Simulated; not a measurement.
# C7N2Br2, r2SCAN: a self-consistent calculation at fixed positions

Program: an electronic-structure code (development build), plane waves with its own PAW datasets. The cell is a crystal's, with a point defect. It was generated, and needn't be a real material. It carries a charge of -1 e.

## Input

Lengths are in Å, energies in eV and positions fractional. Keys for the starting density, mixing and convergence are left out.

```yaml
crystal:
  lattice:
    - [5.250311, 0.095999, -0.030868]
    - [0.116318, 6.155871, 0.027005]
    - [-0.676192, 0.015321, 6.21136]
  atoms:
    - { symbol: C, position: [0.035508, 0.250117, 0.737585] }
    - { symbol: C, position: [0.965754, 0.753105, 0.257472] }
    - { symbol: C, position: [0.889633, 0.247873, 0.884155] }
    - { symbol: C, position: [0.109794, 0.750179, 0.11944] }
    - { symbol: C, position: [0.720111, 0.249787, 0.039273] }
    - { symbol: C, position: [0.279805, 0.745964, 0.963155] }
    - { symbol: "N", position: [0.579394, 0.254106, 0.174149] }
    - { symbol: "N", position: [0.424941, 0.746666, 0.830783] }
    - { symbol: Br, position: [0.24799, 0.248604, 0.524583] }
    - { symbol: Br, position: [0.752141, 0.749779, 0.469097] }
    - { symbol: C, position: [0.66531, 0.905124, 0.067039] }
kpoints:
  mp_grid: { grid: [4, 3, 3], shift: [0.0, 0.0, 0.5] }
magnetization:
  spin_polarized: false
scf:
  occupations: { method: methfessel_paxton, width: 0.0115 }
  lower_state_search: "off"
hamiltonian:
  pseudopotentials: { kind: paw }
  xc: r2scan
total_charge: -1
basis:
  ecutwfc: 500
```

## Result

- Free energy: -8096.9122 eV per cell, -736.0829 eV per atom (its zero depends on the PAW datasets)
- Energy extrapolated to zero smearing: -8096.9121 eV per cell
- Valence electrons: 53
- k-points at the start of the run: 19
- Spin: not polarised

Electrons near each atom are the smooth valence density's integral over a sphere (radii in Å: C 1.06, N 1.02, Br 1.40). The spheres may overlap, only waves up to 11 Å⁻¹ are summed, and the values aren't ionic charges.

| Atom | Electrons |
|---|---|
| C 1 | 4.29 |
| C 2 | 4.47 |
| C 3 | 4.58 |
| C 4 | 4.71 |
| C 5 | 4.93 |
| C 6 | 4.90 |
| N 7 | 5.25 |
| N 8 | 5.25 |
| Br 9 | 6.23 |
| Br 10 | 6.28 |
| C 11 | 3.19 |

Long-wave Fourier components of the smooth valence density, as the integral over the cell of the density times exp(-iG·r), in electrons:

| h k l | d, Å | Re | Im |
|---|---|---|---|
| 0 0 1 | 6.207 | 7.90 | -1.79 |
| 0 1 0 | 6.152 | 2.77 | 2.07 |
| 1 0 0 | 5.213 | 0.91 | 2.97 |
| 0 1 1 | 4.390 | 5.82 | 0.69 |
| 0 1 -1 | 4.350 | -1.48 | 2.77 |
| 1 0 -1 | 4.238 | -8.78 | 1.68 |
| 1 1 0 | 4.054 | 1.07 | 1.29 |
| 1 -1 0 | 3.905 | -3.11 | 2.92 |
| 1 0 1 | 3.785 | 2.75 | 2.90 |
| 1 1 -1 | 3.531 | -0.27 | 0.25 |
| 1 -1 -1 | 3.450 | -2.58 | 2.54 |
| 1 1 1 | 3.272 | 26.4 | 1.88 |
| 1 -1 1 | 3.177 | -26.1 | 2.32 |
| 0 0 2 | 3.103 | 2.83 | -1.60 |

This state isn't known to be the ground state.
